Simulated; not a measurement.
# CdMgC2O6, PBE: a self-consistent calculation at fixed positions

Program: an electronic-structure code (development build), plane waves with its own PAW datasets. The cell is a slab in vacuum. It was generated, and needn't be a real material.

## Input

Lengths are in Å, energies in eV and positions fractional. Keys for the starting density, mixing and convergence are left out.

```yaml
crystal:
  lattice:
    - [6.060063, 0.0, 0.0]
    - [-2.094031, -4.402246, 0.0]
    - [0.0, 0.0, 20.08564547]
  atoms:
    - { symbol: Cd, position: [0.86353, 0.363847, 0.57681221] }
    - { symbol: Mg, position: [0.425071, 0.643548, 0.47666913] }
    - { symbol: C, position: [0.671735, 0.300473, 0.42436073] }
    - { symbol: C, position: [0.188053, 0.041514, 0.52959063] }
    - { symbol: O, position: [0.738485, 0.021528, 0.52866687] }
    - { symbol: O, position: [0.818973, 0.88804, 0.43994088] }
    - { symbol: O, position: [0.73049, 0.566074, 0.52990948] }
    - { symbol: O, position: [0.128961, 0.262244, 0.428032] }
    - { symbol: O, position: [0.063546, 0.456457, 0.51800716] }
    - { symbol: O, position: [0.132161, 0.756468, 0.4231878] }
kpoints:
  mp_grid: { grid: [4, 4, 1], shift: [0.5, 0.5, 0.0] }
magnetization:
  spin_polarized: false
scf:
  occupations: { method: gaussian, width: 0.0523 }
  lower_state_search: "off"
hamiltonian:
  pseudopotentials: { kind: paw }
  xc: pbe
efield:
  axis: 3
  dipole_correction: true
basis:
  ecutwfc: 420
```

## Result

- Free energy: -14045.6091 eV per cell, -1404.5609 eV per atom (its zero depends on the PAW datasets)
- Energy extrapolated to zero smearing: -14045.5968 eV per cell
- Valence electrons: 74
- k-points at the start of the run: 8
- Spin: not polarised

Electrons near each atom are the smooth valence density's integral over a sphere (radii in Å: Cd 1.40, Mg 1.40, C 1.06, O 0.95). The spheres may overlap, only waves up to 11 Å⁻¹ are summed, and the values aren't ionic charges.

| Atom | Electrons |
|---|---|
| Cd 1 | 20.70 |
| Mg 2 | 8.97 |
| C 3 | 2.76 |
| C 4 | 2.83 |
| O 5 | 5.55 |
| O 6 | 5.19 |
| O 7 | 5.55 |
| O 8 | 5.21 |
| O 9 | 5.82 |
| O 10 | 5.19 |

Long-wave Fourier components of the smooth valence density, as its integral over the cell times exp(-iG·r), in electrons:

| h k l | d, Å | Re | Im |
|---|---|---|---|
| 0 0 1 | 20.086 | -68.5 | 1.83 |
| 0 0 2 | 10.043 | 53.5 | -3.33 |
| 0 0 3 | 6.695 | -33.1 | 4.28 |
| 1 0 0 | 5.473 | 17.2 | 14.7 |
| 1 0 1 | 5.280 | -23.3 | -9.93 |
| 1 0 -1 | 5.280 | -6.68 | -16.6 |
| 0 0 4 | 5.021 | 12.4 | -4.65 |
| 1 0 2 | 4.805 | 23.7 | 3.34 |
| 1 0 -2 | 4.805 | -5.54 | 15.3 |
| 1 -1 0 | 4.502 | -12.9 | 9.76 |
| 0 1 0 | 4.402 | -14.6 | -5.87 |
| 1 -1 1 | 4.393 | 12.0 | -17.9 |
| 1 -1 -1 | 4.393 | 10.0 | -1.63 |
| 0 1 1 | 4.300 | 20.1 | -0.61 |

This state isn't known to be the ground state.
